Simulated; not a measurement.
# F8Co2Au2, PBE: a self-consistent calculation at fixed positions

Program: an electronic-structure code (development build), plane waves with its own PAW datasets. The cell is a known structure type with other elements put in, then strained and with its atoms displaced. It was generated, and needn't be a real material.

## Input

Lengths are in Å, energies in eV and positions fractional. Keys for the starting density, mixing and convergence are left out.

```yaml
crystal:
  lattice:
    - [0.039233, 5.472194, 0.024996]
    - [5.320448, 0.039233, 0.004294]
    - [2.675847, 2.732468, -5.116885]
  atoms:
    - { symbol: F, position: [0.818438, 0.312102, 0.73299] }
    - { symbol: F, position: [0.308968, 0.457157, 0.73369] }
    - { symbol: F, position: [0.452695, 0.952763, 0.729428] }
    - { symbol: F, position: [0.955985, 0.819379, 0.726131] }
    - { symbol: F, position: [0.684346, 0.541218, 0.267676] }
    - { symbol: F, position: [0.198845, 0.694472, 0.266176] }
    - { symbol: F, position: [0.041424, 0.179028, 0.266482] }
    - { symbol: F, position: [0.539824, 0.033036, 0.274001] }
    - { symbol: Co, position: [0.252939, 0.251116, 0.496971], spin: 3.0 }
    - { symbol: Co, position: [0.751548, 0.749573, 0.500642], spin: 3.0 }
    - { symbol: Au, position: [0.511069, 0.014124, 0.991048] }
    - { symbol: Au, position: [0.010331, 0.500338, 0.992687] }
kpoints:
  mp_grid: { grid: [4, 4, 4], shift: [0.0, 0.5, 0.5] }
magnetization:
  spin_polarized: true
scf:
  occupations: { method: cold, width: 0.013 }
hamiltonian:
  pseudopotentials: { kind: paw }
  xc: pbe
basis:
  ecutwfc: 420
```

## Result

- Free energy: -43007.0981 eV per cell, -3583.9248 eV per atom (its zero depends on the PAW datasets)
- Energy extrapolated to zero smearing: -43007.0981 eV per cell
- Valence electrons: 128
- k-points at the start of the run: 32
- Spin: collinear
- Total spin moment of the cell: about 4.0 μB

Electrons near each atom are the smooth valence density's integral over a sphere (radii in Å: F 0.96, Co 1.39, Au 1.40). The spheres may overlap, only waves up to 11 Å⁻¹ are summed, and the values aren't ionic charges. The spin moments are the program's own, from other spheres that don't overlap.

| Atom | Electrons | Spin moment, μB |
|---|---|---|
| F 1 | 6.76 | -0.03 |
| F 2 | 6.77 | -0.03 |
| F 3 | 6.72 | -0.03 |
| F 4 | 6.72 | -0.02 |
| F 5 | 6.71 | -0.02 |
| F 6 | 6.71 | -0.02 |
| F 7 | 6.73 | -0.03 |
| F 8 | 6.74 | -0.03 |
| Co 9 | 15.75 | 2.43 |
| Co 10 | 15.75 | 2.42 |
| Au 11 | 18.39 | -0.35 |
| Au 12 | 18.43 | -0.33 |

Long-wave Fourier components of the smooth valence density, as its integral over the cell times exp(-iG·r), in electrons:

| h k l | d, Å | Re | Im |
|---|---|---|---|
| 0 0 1 | 5.131 | -4.56 | 1.33 |
| 1 0 0 | 4.846 | -0.30 | -0.47 |
| 1 0 1 | 4.810 | -0.03 | 0.66 |
| 0 1 0 | 4.726 | 0.68 | -0.68 |
| 0 1 1 | 4.720 | -0.26 | -1.86 |
| 1 1 1 | 3.842 | -9.53 | 0.64 |
| 1 -1 0 | 3.787 | -8.90 | 1.05 |
| 1 1 0 | 3.087 | -46.9 | 1.90 |
| 1 1 2 | 3.065 | -48.7 | 1.38 |
| 1 -1 -1 | 3.055 | -47.3 | 2.49 |
| 1 -1 1 | 3.039 | -47.6 | -0.57 |
| 1 0 -1 | 2.913 | 0.57 | -0.68 |
| 1 0 2 | 2.889 | 0.41 | -0.56 |
| 0 1 -1 | 2.879 | -0.68 | -1.00 |

This state isn't known to be the ground state.
